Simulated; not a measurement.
# LaP2Ir2, r2SCAN: a self-consistent calculation at fixed positions

Program: an electronic-structure code (development build), plane waves with its own PAW datasets. The cell is a known structure type with other elements put in, at an estimated volume. It was generated, and needn't be a real material.

## Input

Lengths are in Å, energies in eV and positions fractional. Keys for the starting density, mixing and convergence are left out.

```yaml
crystal:
  lattice:
    - [2.084111, 3.609784, 0.0]
    - [-2.084111, 3.609784, 0.0]
    - [0.0, 0.0, 7.076824]
  atoms:
    - { symbol: La, position: [0.0, 0.0, 0.0] }
    - { symbol: P, position: [0.3333, 0.3334, 0.26] }
    - { symbol: P, position: [0.6667, 0.6666, 0.74] }
    - { symbol: Ir, position: [0.3333, 0.3334, 0.62] }
    - { symbol: Ir, position: [0.6667, 0.6666, 0.38] }
kpoints:
  mp_grid: { grid: [5, 5, 3], shift: [0.0, 0.0, 0.5] }
magnetization:
  spin_polarized: false
scf:
  occupations: { method: cold, width: 0.0334 }
  lower_state_search: "off"
hamiltonian:
  pseudopotentials: { kind: paw }
  xc: r2scan
basis:
  ecutwfc: 500
```

## Result

- Free energy: -31684.0673 eV per cell, -6336.8135 eV per atom (its zero depends on the PAW datasets)
- Energy extrapolated to zero smearing: -31684.0672 eV per cell
- Valence electrons: 55
- k-points at the start of the run: 24
- Spin: not polarised

Electrons near each atom are the smooth valence density's integral over a sphere (radii in Å: La 1.40, P 1.39, Ir 1.40). The spheres may overlap, only waves up to 11 Å⁻¹ are summed, and the values aren't ionic charges.

| Atom | Electrons |
|---|---|
| La 1 | 8.17 |
| P 2 | 4.65 |
| P 3 | 4.65 |
| Ir 4 | 15.84 |
| Ir 5 | 15.84 |

Long-wave Fourier components of the smooth valence density, as its integral over the cell times exp(-iG·r), in electrons:

| h k l | d, Å | Re | Im |
|---|---|---|---|
| 0 0 1 | 7.077 | -14.0 | 0.00 |
| 0 1 0 | 3.610 | -8.85 | 0.00 |
| 1 1 0 | 3.610 | -8.83 | 0.00 |
| 1 0 0 | 3.610 | -8.83 | 0.00 |
| 0 0 2 | 3.538 | 1.72 | 0.00 |
| 0 1 1 | 3.216 | 21.3 | 0.00 |
| 0 1 -1 | 3.216 | 3.03 | 0.00 |
| 1 1 1 | 3.216 | 3.02 | 0.00 |
| 1 1 -1 | 3.216 | 21.3 | 0.00 |
| 1 0 1 | 3.216 | 21.3 | 0.00 |
| 1 0 -1 | 3.216 | 3.02 | 0.00 |
| 0 1 2 | 2.527 | -10.5 | 0.00 |
| 0 1 -2 | 2.527 | 17.4 | 0.00 |
| 1 0 2 | 2.527 | -10.5 | 0.00 |

This state isn't known to be the ground state.
